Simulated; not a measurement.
# O2Au2Te2, PBE: a self-consistent calculation at fixed positions

Program: an electronic-structure code (development build), plane waves with its own PAW datasets. The cell is a known structure type with other elements put in, at an estimated volume. It was generated, and needn't be a real material.

## Input

Lengths are in Å, energies in eV and positions fractional. Keys for the starting density, mixing and convergence are left out.

```yaml
crystal:
  lattice:
    - [5.301314, 0.0, 0.0]
    - [0.0, 4.546788, 0.0]
    - [0.0, 0.0, 6.121562]
  atoms:
    - { symbol: O, position: [0.25, 0.5, 0.7107] }
    - { symbol: O, position: [0.75, 0.5, 0.2893] }
    - { symbol: Au, position: [0.0, 0.0, 0.0] }
    - { symbol: Au, position: [0.5, 0.0, 0.0] }
    - { symbol: Te, position: [0.25, 0.0, 0.2907] }
    - { symbol: Te, position: [0.75, 0.0, 0.7093] }
kpoints:
  mp_grid: { grid: [4, 4, 3], shift: [0.0, 0.0, 0.5] }
magnetization:
  spin_polarized: false
scf:
  occupations: { method: fermi_dirac }
  lower_state_search: "off"
hamiltonian:
  pseudopotentials: { kind: paw }
  xc: pbe
basis:
  ecutwfc: 420
```

## Result

- Free energy: -41377.2888 eV per cell, -6896.2148 eV per atom (its zero depends on the PAW datasets)
- Energy extrapolated to zero smearing: -41377.1263 eV per cell
- Valence electrons: 82
- k-points at the start of the run: 18
- Spin: not polarised

Electrons near each atom are the smooth valence density's integral over a sphere (radii in Å: O 0.95, Au 1.40, Te 1.40). The spheres may overlap, only waves up to 11 Å⁻¹ are summed, and the values aren't ionic charges.

| Atom | Electrons |
|---|---|
| O 1 | 5.20 |
| O 2 | 5.20 |
| Au 3 | 18.49 |
| Au 4 | 18.49 |
| Te 5 | 14.60 |
| Te 6 | 14.60 |

Long-wave Fourier components of the smooth valence density, as its integral over the cell times exp(-iG·r), in electrons:

| h k l | d, Å | Re | Im |
|---|---|---|---|
| 0 0 1 | 6.122 | 23.7 | 0.00 |
| 0 1 0 | 4.547 | 43.9 | 0.00 |
| 1 0 1 | 4.008 | -12.1 | 0.00 |
| 1 0 -1 | 4.008 | 12.1 | 0.00 |
| 0 1 1 | 3.650 | 24.0 | 0.00 |
| 0 1 -1 | 3.650 | 24.0 | 0.00 |
| 0 0 2 | 3.061 | -0.47 | 0.00 |
| 1 1 1 | 3.006 | -26.6 | 0.00 |
| 1 1 -1 | 3.006 | 26.6 | 0.00 |
| 1 -1 1 | 3.006 | -26.6 | 0.00 |
| 1 -1 -1 | 3.006 | 26.6 | 0.00 |
| 1 0 2 | 2.651 | 4.25 | 0.00 |
| 1 0 -2 | 2.651 | -4.25 | 0.00 |
| 2 0 0 | 2.651 | -3.74 | 0.00 |

This state isn't known to be the ground state.
